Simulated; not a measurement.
# Ca2Pd2Hg6, PBE: a self-consistent calculation at fixed positions

Program: an electronic-structure code (development build), plane waves with its own PAW datasets. The cell is a known structure type with other elements put in, at an estimated volume. It was generated, and needn't be a real material.

## Input

Lengths are in Å, energies in eV and positions fractional. Keys for the starting density, mixing and convergence are left out.

```yaml
crystal:
  lattice:
    - [3.872972, 0.0, 0.0]
    - [1.936486, -6.144946, 0.0]
    - [0.0, 0.0, -9.106814]
  atoms:
    - { symbol: Ca, position: [0.25, 0.5, 0.75] }
    - { symbol: Ca, position: [0.75, 0.5, 0.25] }
    - { symbol: Pd, position: [0.0, 0.0, 0.0] }
    - { symbol: Pd, position: [0.0, 0.0, 0.5] }
    - { symbol: Hg, position: [0.9253, 0.1494, 0.75] }
    - { symbol: Hg, position: [0.0747, 0.8506, 0.25] }
    - { symbol: Hg, position: [0.623, 0.754, 0.9549] }
    - { symbol: Hg, position: [0.377, 0.246, 0.4549] }
    - { symbol: Hg, position: [0.377, 0.246, 0.0451] }
    - { symbol: Hg, position: [0.623, 0.754, 0.5451] }
kpoints:
  mp_grid: { grid: [5, 3, 2], shift: [0.5, 0.0, 0.5] }
magnetization:
  spin_polarized: true
  magnetic_field: -36.28
scf:
  occupations: { method: fermi_dirac }
hamiltonian:
  pseudopotentials: { kind: paw }
  xc: pbe
basis:
  ecutwfc: 420
```

## Result

- Free energy: -100458.7542 eV per cell, -10045.8754 eV per atom (its zero depends on the PAW datasets)
- Energy extrapolated to zero smearing: -100458.6863 eV per cell
- Valence electrons: 176
- k-points at the start of the run: 8
- Spin: collinear, with every site's spin moment under 0.01 μB

Electrons near each atom are the smooth valence density's integral over a sphere (radii in Å: Ca 1.40, Pd 1.40, Hg 1.40). The spheres may overlap, only waves up to 11 Å⁻¹ are summed, and the values aren't ionic charges.

| Atom | Electrons |
|---|---|
| Ca 1 | 8.51 |
| Ca 2 | 8.51 |
| Pd 3 | 17.90 |
| Pd 4 | 17.90 |
| Hg 5 | 18.83 |
| Hg 6 | 18.83 |
| Hg 7 | 18.79 |
| Hg 8 | 18.79 |
| Hg 9 | 18.79 |
| Hg 10 | 18.79 |

Long-wave Fourier components of the smooth valence density, as its integral over the cell times exp(-iG·r), in electrons:

| h k l | d, Å | Re | Im |
|---|---|---|---|
| 0 1 0 | 6.145 | 38.1 | 0.00 |
| 0 1 1 | 5.094 | 8.24 | 0.00 |
| 0 1 -1 | 5.094 | -8.24 | 0.00 |
| 0 0 2 | 4.553 | 37.0 | 0.00 |
| 1 0 0 | 3.694 | 11.3 | 0.00 |
| 1 1 0 | 3.694 | 11.3 | 0.00 |
| 0 1 2 | 3.659 | 23.8 | 0.00 |
| 0 1 -2 | 3.659 | 23.8 | 0.00 |
| 1 0 1 | 3.423 | -11.0 | 0.00 |
| 1 0 -1 | 3.423 | 11.0 | 0.00 |
| 1 1 1 | 3.423 | 11.0 | 0.00 |
| 1 1 -1 | 3.423 | -11.0 | 0.00 |
| 0 2 0 | 3.072 | -23.5 | 0.00 |
| 0 2 1 | 2.911 | 22.6 | 0.00 |

This state isn't known to be the ground state.
